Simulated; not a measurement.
# MnBr2, PBE: a self-consistent calculation at fixed positions

Program: an electronic-structure code (development build), plane waves with its own PAW datasets. The cell is a slab in vacuum. It was generated, and needn't be a real material.

## Input

Lengths are in Å, energies in eV and positions fractional. Keys for the starting density, mixing and convergence are left out.

```yaml
crystal:
  lattice:
    - [6.32021, 0.0, 0.0]
    - [-0.00379, 3.913868, 0.0]
    - [0.0, 0.0, 19.24031113]
  atoms:
    - { symbol: Mn, position: [0.977294, 0.940722, 0.4417808] }
    - { symbol: Br, position: [0.251144, 0.905414, 0.5582192] }
    - { symbol: Br, position: [0.75255, 0.416536, 0.49393173] }
kpoints:
  mp_grid: { grid: [3, 5, 1], shift: [0.0, 0.0, 0.0] }
magnetization:
  spin_polarized: false
scf:
  occupations: { method: fermi_dirac }
  lower_state_search: "off"
hamiltonian:
  pseudopotentials: { kind: paw }
  xc: pbe
efield:
  axis: 3
  dipole_correction: true
basis:
  ecutwfc: 420
```

## Result

- Free energy: -9461.9453 eV per cell, -3153.9818 eV per atom (its zero depends on the PAW datasets)
- Energy extrapolated to zero smearing: -9461.7612 eV per cell
- Valence electrons: 29
- k-points at the start of the run: 8
- Spin: not polarised

Electrons near each atom are the smooth valence density's integral over a sphere (radii in Å: Mn 1.40, Br 1.40). The spheres may overlap, only waves up to 11 Å⁻¹ are summed, and the values aren't ionic charges.

| Atom | Electrons |
|---|---|
| Mn 1 | 13.81 |
| Br 2 | 5.87 |
| Br 3 | 5.94 |

Long-wave Fourier components of the smooth valence density, as its integral over the cell times exp(-iG·r), in electrons:

| h k l | d, Å | Re | Im |
|---|---|---|---|
| 0 0 1 | 19.240 | -27.1 | -3.00 |
| 0 0 2 | 9.620 | 21.9 | 5.61 |
| 0 0 3 | 6.413 | -14.7 | -7.50 |
| 1 0 0 | 6.320 | 13.4 | 1.86 |
| 1 0 1 | 6.005 | -9.42 | -6.73 |
| 1 0 -1 | 6.005 | -15.3 | 2.57 |
| 1 0 2 | 5.282 | 4.38 | 11.1 |
| 1 0 -2 | 5.282 | 14.9 | -5.83 |
| 0 0 4 | 4.810 | 6.95 | 8.43 |
| 1 0 3 | 4.502 | 0.74 | -14.0 |
| 1 0 -3 | 4.502 | -12.1 | 7.59 |
| 0 1 0 | 3.914 | 10.7 | 4.48 |
| 0 0 5 | 3.848 | -0.12 | -8.26 |
| 0 1 1 | 3.835 | -9.13 | -6.54 |

This state isn't known to be the ground state.
